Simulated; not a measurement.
# LuGe2Ru2, r2SCAN +U: a self-consistent calculation at fixed positions

Program: an electronic-structure code (development build), plane waves with its own PAW datasets. The cell is a known structure type with other elements put in, then strained and with its atoms displaced. It was generated, and needn't be a real material.

## Input

Lengths are in Å, energies in eV and positions fractional. Keys for the starting density, mixing and convergence are left out.

```yaml
crystal:
  lattice:
    - [-0.038829, 4.1291, -0.073198]
    - [4.156648, -0.038829, 0.070004]
    - [1.979211, 2.128471, -4.699774]
  atoms:
    - { symbol: Lu, position: [0.027725, 0.987134, 0.016082] }
    - { symbol: Ge, position: [0.389196, 0.363563, 0.266286] }
    - { symbol: Ge, position: [0.586681, 0.58487, 0.767883] }
    - { symbol: Ru, position: [0.759988, 0.272014, 0.46222] }
    - { symbol: Ru, position: [0.240056, 0.706504, 0.493579] }
kpoints:
  mp_grid: { grid: [5, 5, 4], shift: [0.0, 0.0, 0.5] }
magnetization:
  spin_polarized: false
scf:
  occupations: { method: fermi_dirac, width: 0.0942 }
  lower_state_search: "off"
hamiltonian:
  pseudopotentials: { kind: paw }
  xc: r2scan
  hubbard:
    projectors: all-electron-ortho-atomic
    sites: [{ species: Lu, l: f, u_eff: 6.09 }]
basis:
  ecutwfc: 500
```

## Result

- Free energy: -35132.5382 eV per cell, -7026.5076 eV per atom (its zero depends on the PAW datasets)
- Energy extrapolated to zero smearing: -35132.5057 eV per cell
- Valence electrons: 85
- k-points at the start of the run: 50
- Spin: not polarised

Electrons near each atom are the smooth valence density's integral over a sphere (radii in Å: Lu 1.40, Ge 1.40, Ru 1.40). The spheres may overlap, only waves up to 11 Å⁻¹ are summed, and the values aren't ionic charges.

| Atom | Electrons |
|---|---|
| Lu 1 | 22.88 |
| Ge 2 | 14.26 |
| Ge 3 | 13.58 |
| Ru 4 | 15.66 |
| Ru 5 | 15.66 |

Eigenvalues of the Hubbard occupation matrices (for one spin):

- Lu 1 4f: 1.00 1.00 1.00 1.00 1.00 1.00 1.00

Long-wave Fourier components of the smooth valence density, as its integral over the cell times exp(-iG·r), in electrons:

| h k l | d, Å | Re | Im |
|---|---|---|---|
| 0 0 1 | 4.694 | -4.63 | -5.73 |
| 0 1 0 | 3.847 | -2.08 | -1.47 |
| 1 0 1 | 3.827 | 6.73 | -4.79 |
| 0 1 1 | 3.753 | 7.69 | -0.66 |
| 1 0 0 | 3.730 | 2.77 | -4.67 |
| 1 -1 0 | 2.954 | 16.6 | -4.68 |
| 1 1 1 | 2.902 | 16.6 | -4.72 |
| 1 -1 1 | 2.557 | 29.2 | -4.02 |
| 0 1 -1 | 2.541 | 30.8 | 5.39 |
| 1 0 2 | 2.537 | 26.2 | -8.22 |
| 1 1 2 | 2.470 | 25.0 | 0.84 |
| 1 1 0 | 2.467 | 34.3 | 0.65 |
| 0 1 2 | 2.461 | 27.8 | -2.58 |
| 1 0 -1 | 2.453 | 22.1 | 1.03 |

This state isn't known to be the ground state.
